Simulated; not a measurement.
# S4GeHgCu2, revPBE +U: a self-consistent calculation at fixed positions

Program: an electronic-structure code (development build), plane waves with its own PAW datasets. The cell matches entry 1532032 of the Crystallography Open Database, at 0.998 times its volume per atom.

## Input

Lengths are in Å, energies in eV and positions fractional. Keys for the starting density, mixing and convergence are left out.

```yaml
crystal:
  lattice:
    - [-2.741318, 2.741318, 5.26666973]
    - [2.741318, -2.741318, 5.26666973]
    - [2.741318, 2.741318, -5.26666973]
  atoms:
    - { symbol: S, position: [0.4, 0.4, 0.5358] }
    - { symbol: S, position: [0.6, 0.1358, 0.0] }
    - { symbol: S, position: [0.8642, 0.8642, 0.4642] }
    - { symbol: S, position: [0.1358, 0.6, 0.0] }
    - { symbol: Ge, position: [0.5, 0.5, 0.0] }
    - { symbol: Hg, position: [0.0, 0.0, 0.0] }
    - { symbol: Cu, position: [0.75, 0.25, 0.5] }
    - { symbol: Cu, position: [0.25, 0.75, 0.5] }
kpoints:
  mp_grid: { grid: [4, 4, 5], shift: [0.5, 0.5, 0.0] }
magnetization:
  spin_polarized: true
scf:
  occupations: { method: fermi_dirac }
hamiltonian:
  pseudopotentials: { kind: paw }
  xc: revpbe
  hubbard:
    projectors: all-electron-ortho-atomic
    sites: [{ species: Cu, l: d, u_eff: 2.63 }]
basis:
  ecutwfc: 420
```

## Result

- Free energy: -35000.4777 eV per cell, -4375.0597 eV per atom (its zero depends on the PAW datasets)
- Energy extrapolated to zero smearing: -35000.4771 eV per cell
- Valence electrons: 96
- k-points at the start of the run: 26
- Spin: collinear, with every site's spin moment under 0.01 μB

Electrons near each atom are the smooth valence density's integral over a sphere (radii in Å: S 1.32, Ge 1.40, Hg 1.40, Cu 1.40). The spheres may overlap, only waves up to 11 Å⁻¹ are summed, and the values aren't ionic charges.

| Atom | Electrons |
|---|---|
| S 1 | 5.47 |
| S 2 | 5.47 |
| S 3 | 5.47 |
| S 4 | 5.47 |
| Ge 5 | 13.26 |
| Hg 6 | 18.72 |
| Cu 7 | 18.83 |
| Cu 8 | 18.83 |

Long-wave Fourier components of the smooth valence density, as its integral over the cell times exp(-iG·r), in electrons:

| h k l | d, Å | Re | Im |
|---|---|---|---|
| 1 1 -1 | 5.267 | -7.27 | 0.00 |
| 0 1 0 | 4.863 | 3.35 | 0.00 |
| 0 1 -1 | 4.863 | 3.35 | 0.00 |
| 1 0 0 | 4.863 | 3.35 | 0.00 |
| 1 0 -1 | 4.863 | 3.35 | 0.00 |
| 0 0 1 | 3.877 | -6.39 | 0.00 |
| 1 -1 0 | 3.877 | -6.39 | 0.00 |
| 0 2 -1 | 3.122 | 52.3 | -11.0 |
| 1 1 0 | 3.122 | 52.3 | 11.0 |
| 1 1 -2 | 3.122 | 52.3 | 11.0 |
| 2 0 -1 | 3.122 | 52.3 | -11.0 |
| 1 2 -2 | 2.957 | 3.83 | 0.00 |
| 1 2 -1 | 2.957 | 3.83 | 0.00 |
| 2 1 -2 | 2.957 | 3.83 | 0.00 |

This state isn't known to be the ground state.
